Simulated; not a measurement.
# O10Sn4P2, r2SCAN: a self-consistent calculation at fixed positions

Program: an electronic-structure code (development build), plane waves with its own PAW datasets. The cell is a known structure type with other elements put in, at an estimated volume. It was generated, and needn't be a real material.

## Input

Lengths are in Å, energies in eV and positions fractional. Keys for the starting density, mixing and convergence are left out.

```yaml
crystal:
  lattice:
    - [5.180451, 0.0, 0.0]
    - [-0.629683, 6.242424, 0.0]
    - [-2.216866, -2.284708, 5.938048]
  atoms:
    - { symbol: O, position: [0.0558, 0.9355, 0.2233] }
    - { symbol: O, position: [0.9442, 0.0645, 0.7767] }
    - { symbol: O, position: [0.2441, 0.5148, 0.9643] }
    - { symbol: O, position: [0.7559, 0.4852, 0.0357] }
    - { symbol: Sn, position: [0.16654, 0.63122, 0.27065] }
    - { symbol: Sn, position: [0.83346, 0.36878, 0.72935] }
    - { symbol: O, position: [0.9201, 0.2669, 0.4366] }
    - { symbol: O, position: [0.0799, 0.7331, 0.5634] }
    - { symbol: P, position: [0.16609, 0.18008, 0.39506] }
    - { symbol: P, position: [0.83391, 0.81992, 0.60494] }
    - { symbol: O, position: [0.292, 0.3259, 0.2886] }
    - { symbol: O, position: [0.708, 0.6741, 0.7114] }
    - { symbol: O, position: [0.3994, 0.1936, 0.6106] }
    - { symbol: O, position: [0.6006, 0.8064, 0.3894] }
    - { symbol: Sn, position: [0.5663, 0.78847, 0.0107] }
    - { symbol: Sn, position: [0.4337, 0.21153, 0.9893] }
kpoints:
  mp_grid: { grid: [4, 3, 3], shift: [0.0, 0.5, 0.0] }
magnetization:
  spin_polarized: false
scf:
  occupations: { method: fermi_dirac }
  lower_state_search: "off"
hamiltonian:
  pseudopotentials: { kind: paw }
  xc: r2scan
basis:
  ecutwfc: 500
```

## Result

- Free energy: -31358.7904 eV per cell, -1959.9244 eV per atom (its zero depends on the PAW datasets)
- Energy extrapolated to zero smearing: -31358.7409 eV per cell
- Valence electrons: 126
- k-points at the start of the run: 19
- Spin: not polarised

Electrons near each atom are the smooth valence density's integral over a sphere (radii in Å: O 0.95, Sn 1.40, P 1.39). The spheres may overlap, only waves up to 11 Å⁻¹ are summed, and the values aren't ionic charges.

| Atom | Electrons |
|---|---|
| O 1 | 5.99 |
| O 2 | 5.99 |
| O 3 | 5.81 |
| O 4 | 5.81 |
| Sn 5 | 12.55 |
| Sn 6 | 12.55 |
| O 7 | 5.98 |
| O 8 | 5.98 |
| P 9 | 10.10 |
| P 10 | 10.10 |
| O 11 | 5.99 |
| O 12 | 5.99 |
| O 13 | 5.97 |
| O 14 | 5.97 |
| Sn 15 | 12.26 |
| Sn 16 | 12.26 |

Long-wave Fourier components of the smooth valence density, as its integral over the cell times exp(-iG·r), in electrons:

| h k l | d, Å | Re | Im |
|---|---|---|---|
| 0 0 1 | 5.938 | 5.94 | 0.00 |
| 0 1 0 | 5.826 | -10.4 | 0.00 |
| 0 1 -1 | 5.194 | -15.5 | 0.00 |
| 1 0 0 | 4.769 | 2.48 | 0.00 |
| 1 0 -1 | 4.686 | 3.40 | 0.00 |
| 1 -1 0 | 4.174 | 2.15 | 0.00 |
| 1 1 -1 | 3.772 | -16.0 | 0.00 |
| 0 1 1 | 3.567 | 5.57 | 0.00 |
| 1 -1 -1 | 3.542 | -5.02 | 0.00 |
| 1 1 0 | 3.343 | -9.13 | 0.00 |
| 1 -1 1 | 3.301 | 10.4 | 0.00 |
| 1 0 1 | 3.176 | -37.7 | 0.00 |
| 0 1 -2 | 3.141 | -1.88 | 0.00 |
| 1 0 -2 | 3.103 | -30.2 | 0.00 |

This state isn't known to be the ground state.
